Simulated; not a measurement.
# C4B4Dy2, a composed functional: a self-consistent calculation at fixed positions

Program: an electronic-structure code (development build), plane waves with its own PAW datasets. The cell matches entry 1522266 of the Crystallography Open Database, at 1.045 times its volume per atom.

## Input

Lengths are in Å, energies in eV and positions fractional. Keys for the starting density, mixing and convergence are left out.

```yaml
crystal:
  lattice:
    - [5.420509, 0.0, 0.0]
    - [0.0, 5.420509, 0.0]
    - [0.0, 0.0, 3.594055]
  atoms:
    - { symbol: C, position: [0.163, 0.663, 0.5] }
    - { symbol: C, position: [0.337, 0.163, 0.5] }
    - { symbol: C, position: [0.837, 0.337, 0.5] }
    - { symbol: C, position: [0.663, 0.837, 0.5] }
    - { symbol: B, position: [0.364, 0.864, 0.5] }
    - { symbol: B, position: [0.136, 0.364, 0.5] }
    - { symbol: B, position: [0.636, 0.136, 0.5] }
    - { symbol: B, position: [0.864, 0.636, 0.5] }
    - { symbol: Dy, position: [0.0, 0.0, 0.0] }
    - { symbol: Dy, position: [0.5, 0.5, 0.0] }
kpoints:
  mp_grid: { grid: [4, 4, 5], shift: [0.5, 0.5, 0.0] }
magnetization:
  spin_polarized: false
scf:
  occupations: { method: fermi_dirac }
  lower_state_search: "off"
hamiltonian:
  pseudopotentials: { kind: paw }
  xc: { exchange: rpbe, correlation: vwn5 }
basis:
  ecutwfc: 420
```

## Result

- Free energy: -23058.1563 eV per cell, -2305.8156 eV per atom (its zero depends on the PAW datasets)
- Energy extrapolated to zero smearing: -23057.6069 eV per cell
- Valence electrons: 68
- k-points at the start of the run: 9
- Spin: not polarised

Electrons near each atom are the smooth valence density's integral over a sphere (radii in Å: C 1.06, B 1.15, Dy 1.40). The spheres may overlap, only waves up to 11 Å⁻¹ are summed, and the values aren't ionic charges.

| Atom | Electrons |
|---|---|
| C 1 | 4.31 |
| C 2 | 4.31 |
| C 3 | 4.31 |
| C 4 | 4.31 |
| B 5 | 3.72 |
| B 6 | 3.72 |
| B 7 | 3.72 |
| B 8 | 3.72 |
| Dy 9 | 18.00 |
| Dy 10 | 18.00 |

Long-wave Fourier components of the smooth valence density, as its integral over the cell times exp(-iG·r), in electrons:

| h k l | d, Å | Re | Im |
|---|---|---|---|
| 1 1 0 | 3.833 | 23.1 | 0.00 |
| 1 -1 0 | 3.833 | 23.1 | 0.00 |
| 0 0 1 | 3.594 | 10.0 | 0.00 |
| 0 2 0 | 2.710 | 18.6 | 0.00 |
| 2 0 0 | 2.710 | 18.6 | 0.00 |
| 1 1 1 | 2.622 | 27.2 | 0.00 |
| 1 1 -1 | 2.622 | 27.2 | 0.00 |
| 1 -1 1 | 2.622 | 27.2 | 0.00 |
| 1 -1 -1 | 2.622 | 27.2 | 0.00 |
| 1 2 0 | 2.424 | -2.98 | 0.00 |
| 1 -2 0 | 2.424 | 2.98 | 0.00 |
| 2 1 0 | 2.424 | 2.98 | 0.00 |
| 2 -1 0 | 2.424 | -2.98 | 0.00 |
| 0 2 1 | 2.164 | 22.5 | 0.00 |

A later search on this cell and these settings reached a state 1.9 meV per atom lower, so the state above isn't the ground state.
